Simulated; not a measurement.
# Bi2O4Br2Sr2, r2SCAN: a self-consistent calculation at fixed positions

Program: an electronic-structure code (development build), plane waves with its own PAW datasets. The cell is a slab in vacuum. It was generated, and needn't be a real material.

## Input

Lengths are in Å, energies in eV and positions fractional. Keys for the starting density, mixing and convergence are left out.

```yaml
crystal:
  lattice:
    - [7.72269, 0.0, 0.0]
    - [-1.436095, 9.017147, 0.0]
    - [0.0, 0.0, 19.91918001]
  atoms:
    - { symbol: Bi, position: [0.094223, 0.823674, 0.43144944] }
    - { symbol: Bi, position: [0.928849, 0.15308, 0.42672439] }
    - { symbol: O, position: [0.363819, 0.906285, 0.46750951] }
    - { symbol: O, position: [0.870668, 0.907313, 0.46860114] }
    - { symbol: O, position: [0.079552, 0.751448, 0.54521227] }
    - { symbol: O, position: [0.576965, 0.752027, 0.54532382] }
    - { symbol: Br, position: [0.771107, 0.489553, 0.43244693] }
    - { symbol: Br, position: [0.269867, 0.485032, 0.42740981] }
    - { symbol: Sr, position: [0.435936, 0.177893, 0.43836033] }
    - { symbol: Sr, position: [0.006098, 0.48057, 0.57327561] }
kpoints:
  mp_grid: { grid: [3, 2, 1], shift: [0.0, 0.5, 0.0] }
magnetization:
  spin_polarized: false
scf:
  occupations: { method: cold, width: 0.0583 }
  lower_state_search: "off"
hamiltonian:
  pseudopotentials: { kind: paw }
  xc: r2scan
efield:
  axis: 3
  dipole_correction: true
basis:
  ecutwfc: 500
```

## Result

- Free energy: -39783.5155 eV per cell, -3978.3515 eV per atom (its zero depends on the PAW datasets)
- Energy extrapolated to zero smearing: -39783.5153 eV per cell
- Valence electrons: 88
- k-points at the start of the run: 3
- Spin: not polarised

Electrons near each atom are the smooth valence density's integral over a sphere (radii in Å: Bi 1.40, O 0.95, Br 1.40, Sr 1.40). The spheres may overlap, only waves up to 11 Å⁻¹ are summed, and the values aren't ionic charges.

| Atom | Electrons |
|---|---|
| Bi 1 | 12.68 |
| Bi 2 | 12.66 |
| O 3 | 5.45 |
| O 4 | 5.46 |
| O 5 | 5.42 |
| O 6 | 5.14 |
| Br 7 | 6.01 |
| Br 8 | 6.02 |
| Sr 9 | 7.91 |
| Sr 10 | 7.91 |

Long-wave Fourier components of the smooth valence density, as the integral over the cell of the density times exp(-iG·r), in electrons:

| h k l | d, Å | Re | Im |
|---|---|---|---|
| 0 0 1 | 19.919 | -80.1 | -17.1 |
| 0 0 2 | 9.960 | 59.0 | 29.2 |
| 0 1 0 | 9.017 | 6.46 | 10.1 |
| 0 1 1 | 8.215 | -11.7 | -17.4 |
| 0 1 -1 | 8.215 | -1.68 | -3.12 |
| 1 0 0 | 7.627 | 23.6 | -5.44 |
| 1 0 1 | 7.122 | -22.5 | 1.46 |
| 1 0 -1 | 7.122 | -19.0 | 8.38 |
| 0 1 2 | 6.684 | 16.1 | 23.4 |
| 0 1 -2 | 6.684 | -1.62 | -2.36 |
| 0 0 3 | 6.640 | -31.2 | -33.7 |
| 1 -1 0 | 6.335 | -7.48 | -6.46 |
| 1 0 2 | 6.055 | 16.3 | 2.26 |
| 1 0 -2 | 6.055 | 10.2 | -9.31 |

This state isn't known to be the ground state.
